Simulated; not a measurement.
# Fe2B2O6, PBE +U: a self-consistent calculation at fixed positions

Program: an electronic-structure code (development build), plane waves with its own PAW datasets. The cell is strained, with displaced atoms. It was generated, and needn't be a real material.

## Input

Lengths are in Å, energies in eV and positions fractional. Keys for the starting density, mixing and convergence are left out.

```yaml
crystal:
  lattice:
    - [4.474276, 0.046633, -0.006663]
    - [-2.196753, 3.857958, -0.033774]
    - [-0.03388, -2.632242, 4.701157]
  atoms:
    - { symbol: Fe, position: [0.991191, 0.994579, 0.981313] }
    - { symbol: Fe, position: [0.532612, 0.040028, 0.503082] }
    - { symbol: B, position: [0.245652, 0.497288, 0.738549] }
    - { symbol: B, position: [0.732474, 0.469942, 0.229531] }
    - { symbol: O, position: [0.578465, 0.521206, 0.749593] }
    - { symbol: O, position: [0.215244, 0.750942, 0.744202] }
    - { symbol: O, position: [0.988627, 0.23382, 0.80418] }
    - { symbol: O, position: [0.443107, 0.48703, 0.251708] }
    - { symbol: O, position: [0.716893, 0.17582, 0.24905] }
    - { symbol: O, position: [0.088984, 0.828869, 0.25381] }
  symmetry: { detect: false, time_reversal: true }
kpoints:
  mp_grid: { grid: [5, 5, 4], shift: [0.0, 0.5, 0.0] }
magnetization:
  spin_polarized: true
scf:
  occupations: { method: fermi_dirac }
  lower_state_search: "off"
hamiltonian:
  pseudopotentials: { kind: paw }
  xc: pbe
  hubbard:
    projectors: all-electron-ortho-atomic
    sites: [{ species: Fe, l: d, u_eff: 5.3 }]
basis:
  ecutwfc: 420
```

## Result

- Free energy: -12672.4773 eV per cell, -1267.2477 eV per atom (its zero depends on the PAW datasets)
- Energy extrapolated to zero smearing: -12672.4773 eV per cell
- Valence electrons: 74
- k-points at the start of the run: 51
- Spin: collinear
- Total spin moment of the cell: about 0.0 μB

Electrons near each atom are the smooth valence density's integral over a sphere (radii in Å: Fe 1.40, B 1.15, O 0.95). The spheres may overlap, only waves up to 11 Å⁻¹ are summed, and the values aren't ionic charges. The spin moments are the program's own, from other spheres that don't overlap.

| Atom | Electrons | Spin moment, μB |
|---|---|---|
| Fe 1 | 16.86 | -3.63 |
| Fe 2 | 16.24 | 3.70 |
| B 3 | 6.16 | -0.01 |
| B 4 | 5.17 | 0.00 |
| O 5 | 5.99 | 0.00 |
| O 6 | 6.14 | -0.02 |
| O 7 | 6.05 | -0.06 |
| O 8 | 5.98 | 0.01 |
| O 9 | 6.05 | 0.04 |
| O 10 | 5.82 | 0.05 |

Long-wave Fourier components of the smooth valence density, as its integral over the cell times exp(-iG·r), in electrons:

| h k l | d, Å | Re | Im |
|---|---|---|---|
| 0 0 1 | 4.676 | 1.46 | 1.50 |
| 0 1 -1 | 3.758 | 2.14 | 3.98 |
| 1 0 0 | 3.756 | 0.32 | 1.44 |
| 1 -1 0 | 3.698 | -0.49 | -0.52 |
| 1 0 -1 | 3.433 | 19.7 | -5.29 |
| 1 -1 1 | 3.379 | 16.8 | 3.82 |
| 0 1 0 | 3.368 | 15.8 | -2.54 |
| 0 1 -2 | 2.627 | 23.3 | -5.72 |
| 1 0 1 | 2.596 | 25.3 | 2.46 |
| 1 -1 -1 | 2.581 | 25.6 | 0.80 |
| 0 0 2 | 2.338 | -4.27 | 3.85 |
| 1 0 -2 | 2.293 | 0.92 | -1.20 |
| 1 -1 2 | 2.273 | -2.13 | 3.58 |
| 1 1 -1 | 2.260 | 8.79 | -3.18 |

This state isn't known to be the ground state.
